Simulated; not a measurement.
# Cl2Nb2, a composed functional: a self-consistent calculation at fixed positions

Program: an electronic-structure code (development build), plane waves with its own PAW datasets. The cell is a known structure type with other elements put in, then strained and with its atoms displaced. It was generated, and needn't be a real material.

## Input

Lengths are in Å, energies in eV and positions fractional. Keys for the starting density, mixing and convergence are left out.

```yaml
crystal:
  lattice:
    - [3.67638, -0.001122, -0.008268]
    - [-1.839161, 3.182674, 0.003163]
    - [-0.015432, -0.002092, 6.867376]
  atoms:
    - { symbol: Cl, position: [0.009031, 0.959432, 0.025812] }
    - { symbol: Cl, position: [0.028398, 0.97051, 0.509575] }
    - { symbol: Nb, position: [0.393901, 0.713056, 0.227069] }
    - { symbol: Nb, position: [0.740693, 0.355408, 0.745998] }
kpoints:
  mp_grid: { grid: [6, 6, 3], shift: [0.0, 0.5, 0.0] }
magnetization:
  spin_polarized: false
scf:
  occupations: { method: fermi_dirac }
  lower_state_search: "off"
hamiltonian:
  pseudopotentials: { kind: paw }
  xc: { exchange: slater, correlation: lda }
basis:
  ecutwfc: 420
```

## Result

- Free energy: -10970.8278 eV per cell, -2742.7070 eV per atom (its zero depends on the PAW datasets)
- Energy extrapolated to zero smearing: -10970.7141 eV per cell
- Valence electrons: 40
- k-points at the start of the run: 54
- Spin: not polarised

Electrons near each atom are the smooth valence density's integral over a sphere (radii in Å: Cl 1.28, Nb 1.40). The spheres may overlap, only waves up to 11 Å⁻¹ are summed, and the values aren't ionic charges.

| Atom | Electrons |
|---|---|
| Cl 1 | 6.40 |
| Cl 2 | 6.28 |
| Nb 3 | 11.25 |
| Nb 4 | 11.10 |

Long-wave Fourier components of the smooth valence density, as its integral over the cell times exp(-iG·r), in electrons:

| h k l | d, Å | Re | Im |
|---|---|---|---|
| 0 0 1 | 6.867 | 1.28 | -0.51 |
| 0 0 2 | 3.434 | -7.45 | -4.49 |
| 1 -1 0 | 3.184 | -1.50 | -0.65 |
| 1 0 0 | 3.183 | 1.21 | 1.87 |
| 0 1 0 | 3.182 | 1.08 | 3.01 |
| 1 -1 -1 | 2.893 | -10.2 | 3.61 |
| 1 0 -1 | 2.892 | 9.57 | -4.72 |
| 0 1 -1 | 2.888 | -11.5 | 4.19 |
| 0 1 1 | 2.886 | 11.1 | -1.60 |
| 1 -1 1 | 2.885 | 9.64 | -1.28 |
| 1 0 1 | 2.883 | -11.1 | 3.97 |
| 1 0 -2 | 2.339 | 8.86 | -2.66 |
| 1 -1 -2 | 2.339 | 8.87 | -2.34 |
| 0 1 -2 | 2.335 | 6.74 | 0.65 |

This state isn't known to be the ground state.
